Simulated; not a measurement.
# Sb2Cl10, PBE: a self-consistent calculation at fixed positions

Program: an electronic-structure code (development build), plane waves with its own PAW datasets. The cell is disordered. It was generated, and needn't be a real material.

## Input

Lengths are in Å, energies in eV and positions fractional. Keys for the starting density, mixing and convergence are left out.

```yaml
crystal:
  lattice:
    - [5.663592, -1.149451, 0.024034]
    - [0.042928, 6.940186, -1.293624]
    - [0.674692, 0.805323, 9.90475]
  atoms:
    - { symbol: Sb, position: [0.985317, 0.554278, 0.2131] }
    - { symbol: Sb, position: [0.339272, 0.465363, 0.715318] }
    - { symbol: Cl, position: [0.824847, 0.326689, 0.546467] }
    - { symbol: Cl, position: [0.274359, 0.243639, 0.016021] }
    - { symbol: Cl, position: [0.274269, 0.152921, 0.428195] }
    - { symbol: Cl, position: [0.870207, 0.017331, 0.223006] }
    - { symbol: Cl, position: [0.538657, 0.931275, 0.619111] }
    - { symbol: Cl, position: [0.835133, 0.527881, 0.889383] }
    - { symbol: Cl, position: [0.024073, 0.764009, 0.534877] }
    - { symbol: Cl, position: [0.434577, 0.849619, 0.043754] }
    - { symbol: Cl, position: [0.47682, 0.588282, 0.393543] }
    - { symbol: Cl, position: [0.937812, 0.960226, 0.822184] }
kpoints:
  mp_grid: { grid: [3, 3, 2], shift: [0.0, 0.0, 0.0] }
magnetization:
  spin_polarized: false
scf:
  occupations: { method: fermi_dirac }
  lower_state_search: "off"
hamiltonian:
  pseudopotentials: { kind: paw }
  xc: pbe
basis:
  ecutwfc: 420
```

## Result

- Free energy: -23758.9074 eV per cell, -1979.9090 eV per atom (its zero depends on the PAW datasets)
- Energy extrapolated to zero smearing: -23758.6398 eV per cell
- Valence electrons: 100
- k-points at the start of the run: 10
- Spin: not polarised

Electrons near each atom are the smooth valence density's integral over a sphere (radii in Å: Sb 1.40, Cl 1.28). The spheres may overlap, only waves up to 11 Å⁻¹ are summed, and the values aren't ionic charges.

| Atom | Electrons |
|---|---|
| Sb 1 | 12.39 |
| Sb 2 | 12.38 |
| Cl 3 | 5.95 |
| Cl 4 | 5.94 |
| Cl 5 | 5.90 |
| Cl 6 | 5.93 |
| Cl 7 | 5.89 |
| Cl 8 | 5.98 |
| Cl 9 | 5.92 |
| Cl 10 | 5.93 |
| Cl 11 | 5.97 |
| Cl 12 | 5.89 |

Long-wave Fourier components of the smooth valence density, as the integral over the cell of the density times exp(-iG·r), in electrons:

| h k l | d, Å | Re | Im |
|---|---|---|---|
| 0 0 1 | 9.902 | -6.46 | 2.08 |
| 0 1 0 | 6.900 | -13.2 | 3.74 |
| 0 1 -1 | 5.928 | -1.52 | 2.17 |
| 1 0 0 | 5.670 | 7.80 | -6.65 |
| 0 1 1 | 5.427 | 4.65 | -0.23 |
| 1 0 1 | 4.998 | 8.06 | -10.4 |
| 0 0 2 | 4.951 | -3.78 | -7.20 |
| 1 0 -1 | 4.846 | 0.98 | 11.7 |
| 1 -1 0 | 4.845 | 3.00 | 2.80 |
| 1 -1 1 | 4.528 | -5.76 | 9.41 |
| 0 1 -2 | 4.214 | 10.1 | -3.11 |
| 1 -1 -1 | 4.195 | 5.31 | -10.4 |
| 1 1 0 | 4.029 | -8.68 | 6.50 |
| 0 1 2 | 3.855 | 13.7 | -3.58 |

This state isn't known to be the ground state.
